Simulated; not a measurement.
# CrP, r2SCAN: a self-consistent calculation at fixed positions

Program: an electronic-structure code (development build), plane waves with its own PAW datasets. The cell is a known structure type with other elements put in, at an estimated volume. It was generated, and needn't be a real material.

## Input

Lengths are in Å, energies in eV and positions fractional. Keys for the starting density, mixing and convergence are left out.

```yaml
crystal:
  lattice:
    - [0.0, 2.5318607, 2.5318607]
    - [2.5318607, 0.0, 2.5318607]
    - [2.5318607, 2.5318607, 0.0]
  atoms:
    - { symbol: Cr, position: [0.0, 0.0, 0.0], spin: 3.0 }
    - { symbol: P, position: [0.5, 0.5, 0.5] }
kpoints:
  mp_grid: { grid: [6, 6, 6], shift: [0.0, 0.0, 0.0] }
magnetization:
  spin_polarized: true
scf:
  occupations: { method: fermi_dirac, width: 0.0228 }
hamiltonian:
  pseudopotentials: { kind: paw }
  xc: r2scan
basis:
  ecutwfc: 500
```

## Result

- Free energy: -4142.6374 eV per cell, -2071.3187 eV per atom (its zero depends on the PAW datasets)
- Energy extrapolated to zero smearing: -4142.6368 eV per cell
- Valence electrons: 19
- k-points at the start of the run: 16
- Spin: collinear
- Total spin moment of the cell: about 3.0 μB

Electrons near each atom are the smooth valence density's integral over a sphere (radii in Å: Cr 1.40, P 1.39). The spheres may overlap, only waves up to 11 Å⁻¹ are summed, and the values aren't ionic charges. The spin moments are the program's own, from other spheres that don't overlap.

| Atom | Electrons | Spin moment, μB |
|---|---|---|
| Cr 1 | 13.19 | 2.98 |
| P 2 | 4.68 | -0.20 |

Long-wave Fourier components of the smooth valence density, as the integral over the cell of the density times exp(-iG·r), in electrons:

| h k l | d, Å | Re | Im |
|---|---|---|---|
| 0 0 1 | 2.924 | 7.50 | 0.00 |
| 0 1 0 | 2.924 | 7.50 | 0.00 |
| 1 0 0 | 2.924 | 7.50 | 0.00 |
| 1 1 1 | 2.924 | 7.50 | 0.00 |
| 0 1 1 | 2.532 | 9.37 | 0.00 |
| 1 0 1 | 2.532 | 9.37 | 0.00 |
| 1 1 0 | 2.532 | 9.37 | 0.00 |
| 0 1 -1 | 1.790 | 5.89 | 0.00 |
| 1 0 -1 | 1.790 | 5.89 | 0.00 |
| 1 1 2 | 1.790 | 5.89 | 0.00 |
| 1 2 1 | 1.790 | 5.89 | 0.00 |
| 1 -1 0 | 1.790 | 5.89 | 0.00 |
| 2 1 1 | 1.790 | 5.89 | 0.00 |
| 0 1 2 | 1.527 | 4.87 | 0.00 |

This state isn't known to be the ground state.
